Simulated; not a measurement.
# Ta2Te3, PBE0: a self-consistent calculation at fixed positions

Program: an electronic-structure code (development build), plane waves with its own PAW datasets. The cell is a crystal's, with a point defect. It was generated, and needn't be a real material.

## Input

Lengths are in Å, energies in eV and positions fractional. Keys for the starting density, mixing and convergence are left out.

```yaml
crystal:
  lattice:
    - [3.849816, 0.230368, -0.040043]
    - [-1.725403, 3.317987, 0.0631]
    - [-0.1291, 0.160373, 12.718014]
  atoms:
    - { symbol: Ta, position: [0.278436, 0.607425, 0.008966] }
    - { symbol: Ta, position: [0.650001, 0.322322, 0.505456] }
    - { symbol: Te, position: [0.432525, 0.775939, 0.3388] }
    - { symbol: Te, position: [0.914446, 0.91594, 0.63428] }
    - { symbol: Te, position: [0.946623, 0.005171, 0.091459] }
kpoints:
  mp_grid: { grid: [3, 3, 1], shift: [0, 0, 0] }
magnetization:
  spin_polarized: false
scf:
  occupations: { method: fermi_dirac, width: 0.0732 }
hamiltonian:
  pseudopotentials: { kind: paw }
  xc: pbe0
basis:
  ecutwfc: 420
```

## Result

The hybrid ran on the mesh above. Its free energy and density were then corrected to a 5×5×2 mesh, by adding the change that a PBE run showed between the two meshes.

- Free energy: -40806.8201 eV per cell, -8161.3640 eV per atom (its zero depends on the PAW datasets)
- Valence electrons: 74
- k-points at the start of the run: 5
- Spin: not polarised

Electrons near each atom are the smooth valence density's integral over a sphere (radii in Å: Ta 1.40, Te 1.40). The spheres may overlap, only waves up to 11 Å⁻¹ are summed, and the values aren't ionic charges.

| Atom | Electrons |
|---|---|
| Ta 1 | 11.36 |
| Ta 2 | 10.90 |
| Te 3 | 14.05 |
| Te 4 | 14.25 |
| Te 5 | 14.60 |

Long-wave Fourier components of the smooth valence density, as its integral over the cell times exp(-iG·r), in electrons:

| h k l | d, Å | Re | Im |
|---|---|---|---|
| 0 0 1 | 12.713 | -5.51 | -10.2 |
| 0 0 2 | 6.356 | 19.6 | -16.0 |
| 0 0 3 | 4.237 | 20.0 | -6.96 |
| 1 0 0 | 3.522 | 3.68 | 3.25 |
| 0 1 0 | 3.414 | 12.0 | 13.1 |
| 1 0 -1 | 3.400 | 16.9 | -21.0 |
| 1 0 1 | 3.388 | 3.88 | -2.32 |
| 0 1 1 | 3.320 | 4.38 | 1.84 |
| 0 1 -1 | 3.275 | -5.70 | 1.86 |
| 1 -1 0 | 3.184 | 7.05 | 11.8 |
| 0 0 4 | 3.178 | -8.63 | -15.7 |
| 1 -1 -1 | 3.111 | -5.39 | 3.35 |
| 1 0 -2 | 3.090 | -9.30 | 25.3 |
| 1 0 2 | 3.071 | 12.3 | -22.6 |

This state isn't known to be the ground state.
